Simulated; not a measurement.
# Ge2Ni2Y, PBE: a self-consistent calculation at fixed positions

Program: an electronic-structure code (development build), plane waves with its own PAW datasets. The cell is a known structure type with other elements put in, then strained and with its atoms displaced. It was generated, and needn't be a real material.

## Input

Lengths are in Å, energies in eV and positions fractional. Keys for the starting density, mixing and convergence are left out.

```yaml
crystal:
  lattice:
    - [0.000521, 4.18455, -0.001627]
    - [4.187271, 0.000521, -0.000252]
    - [2.094188, 2.094425, -4.857907]
  atoms:
    - { symbol: Ge, position: [0.390537, 0.359715, 0.251503] }
    - { symbol: Ge, position: [0.589441, 0.612726, 0.794497] }
    - { symbol: Ni, position: [0.737121, 0.238823, 0.51575] }
    - { symbol: Ni, position: [0.235378, 0.74024, 0.499819] }
    - { symbol: "Y", position: [0.043913, 0.007977, 0.970273] }
kpoints:
  mp_grid: { grid: [5, 5, 4], shift: [0.0, 0.0, 0.0] }
magnetization:
  spin_polarized: false
scf:
  occupations: { method: tetrahedron }
  lower_state_search: "off"
hamiltonian:
  pseudopotentials: { kind: paw }
  xc: pbe
basis:
  ecutwfc: 420
```

## Result

- Free energy: -24120.7563 eV per cell, -4824.1513 eV per atom (its zero depends on the PAW datasets)
- Valence electrons: 75
- k-points at the start of the run: 51
- Spin: not polarised

Electrons near each atom are the smooth valence density's integral over a sphere (radii in Å: Ge 1.40, Ni 1.38, Y 1.40). The spheres may overlap, only waves up to 11 Å⁻¹ are summed, and the values aren't ionic charges.

| Atom | Electrons |
|---|---|
| Ge 1 | 13.38 |
| Ge 2 | 13.38 |
| Ni 3 | 17.75 |
| Ni 4 | 17.71 |
| Y 5 | 8.82 |

Long-wave Fourier components of the smooth valence density, as its integral over the cell times exp(-iG·r), in electrons:

| h k l | d, Å | Re | Im |
|---|---|---|---|
| 0 0 1 | 4.857 | -21.1 | 2.60 |
| 0 1 1 | 3.845 | -9.55 | 1.96 |
| 0 1 0 | 3.845 | -8.48 | -1.65 |
| 1 0 1 | 3.844 | -10.1 | 0.55 |
| 1 0 0 | 3.842 | -11.2 | -2.94 |
| 1 1 1 | 2.960 | -2.65 | -3.43 |
| 1 -1 0 | 2.959 | -3.19 | -2.17 |
| 1 0 2 | 2.562 | 17.5 | -2.07 |
| 0 1 2 | 2.562 | 9.91 | -0.27 |
| 0 1 -1 | 2.561 | 13.2 | 1.29 |
| 1 0 -1 | 2.560 | 12.9 | -0.06 |
| 1 1 2 | 2.529 | 30.8 | 1.26 |
| 1 -1 1 | 2.528 | 28.3 | -0.76 |
| 1 1 0 | 2.527 | 31.0 | 2.83 |

This state isn't known to be the ground state.
